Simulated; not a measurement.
# O4Na2Cu2, PBE +U: a self-consistent calculation at fixed positions

Program: an electronic-structure code (development build), plane waves with its own PAW datasets. The cell matches entry 1527508 of the Crystallography Open Database, at 1.038 times its volume per atom.

## Input

Lengths are in Å, energies in eV and positions fractional. Keys for the starting density, mixing and convergence are left out.

```yaml
crystal:
  lattice:
    - [2.78226727, 0.0, 0.0]
    - [-4.17376539, 5.31153855, 0.0]
    - [-2.78526418, -0.06797723, 6.43292996]
  atoms:
    - { symbol: O, position: [0.805, 0.23, 0.46] }
    - { symbol: O, position: [0.805, 0.23, 0.96] }
    - { symbol: O, position: [0.195, 0.77, 0.04] }
    - { symbol: O, position: [0.195, 0.77, 0.54] }
    - { symbol: Na, position: [0.5, 0.5, 0.25] }
    - { symbol: Na, position: [0.5, 0.5, 0.75] }
    - { symbol: Cu, position: [0.0, 0.0, 0.0] }
    - { symbol: Cu, position: [0.0, 0.0, 0.5] }
kpoints:
  mp_grid: { grid: [8, 4, 3], shift: [0.5, 0.5, 0.0] }
magnetization:
  spin_polarized: false
scf:
  occupations: { method: fermi_dirac }
hamiltonian:
  pseudopotentials: { kind: paw }
  xc: pbe
  hubbard:
    projectors: all-electron-ortho-atomic
    sites: [{ species: Cu, l: d, u_eff: 6.89 }]
basis:
  ecutwfc: 420
```

## Result

- Free energy: -18487.3256 eV per cell, -2310.9157 eV per atom (its zero depends on the PAW datasets)
- Energy extrapolated to zero smearing: -18487.3225 eV per cell
- Valence electrons: 80
- k-points at the start of the run: 48
- Spin: not polarised

Electrons near each atom are the smooth valence density's integral over a sphere (radii in Å: O 0.95, Na 1.40, Cu 1.40). The spheres may overlap, only waves up to 11 Å⁻¹ are summed, and the values aren't ionic charges.

| Atom | Electrons |
|---|---|
| O 1 | 5.60 |
| O 2 | 5.60 |
| O 3 | 5.60 |
| O 4 | 5.60 |
| Na 5 | 8.45 |
| Na 6 | 8.45 |
| Cu 7 | 19.53 |
| Cu 8 | 19.53 |

Eigenvalues of the Hubbard occupation matrices (for one spin):

- Cu 7 3d: 0.67 0.98 1.00 1.00 1.00
- Cu 8 3d: 0.67 0.98 1.00 1.00 1.00

Long-wave Fourier components of the smooth valence density, as its integral over the cell times exp(-iG·r), in electrons:

| h k l | d, Å | Re | Im |
|---|---|---|---|
| 0 1 0 | 5.311 | 21.2 | 0.00 |
| 0 0 2 | 3.216 | 32.2 | 0.00 |
| 0 1 -2 | 2.764 | 34.4 | 0.00 |
| 0 1 2 | 2.739 | 50.1 | 0.00 |
| 0 2 0 | 2.656 | 23.9 | 0.00 |
| 1 -1 -2 | 2.486 | 5.35 | 0.00 |
| 1 -2 0 | 2.485 | 5.35 | 0.00 |
| 1 -2 -2 | 2.481 | 24.8 | 0.00 |
| 1 -1 0 | 2.480 | 24.8 | 0.00 |
| 1 0 -2 | 2.075 | 44.0 | 0.00 |
| 1 -3 0 | 2.075 | 44.0 | 0.00 |
| 1 -3 -2 | 2.067 | 16.7 | 0.00 |
| 1 0 0 | 2.067 | 16.7 | 0.00 |
| 0 2 -2 | 2.058 | 0.40 | 0.00 |

This state isn't known to be the ground state.
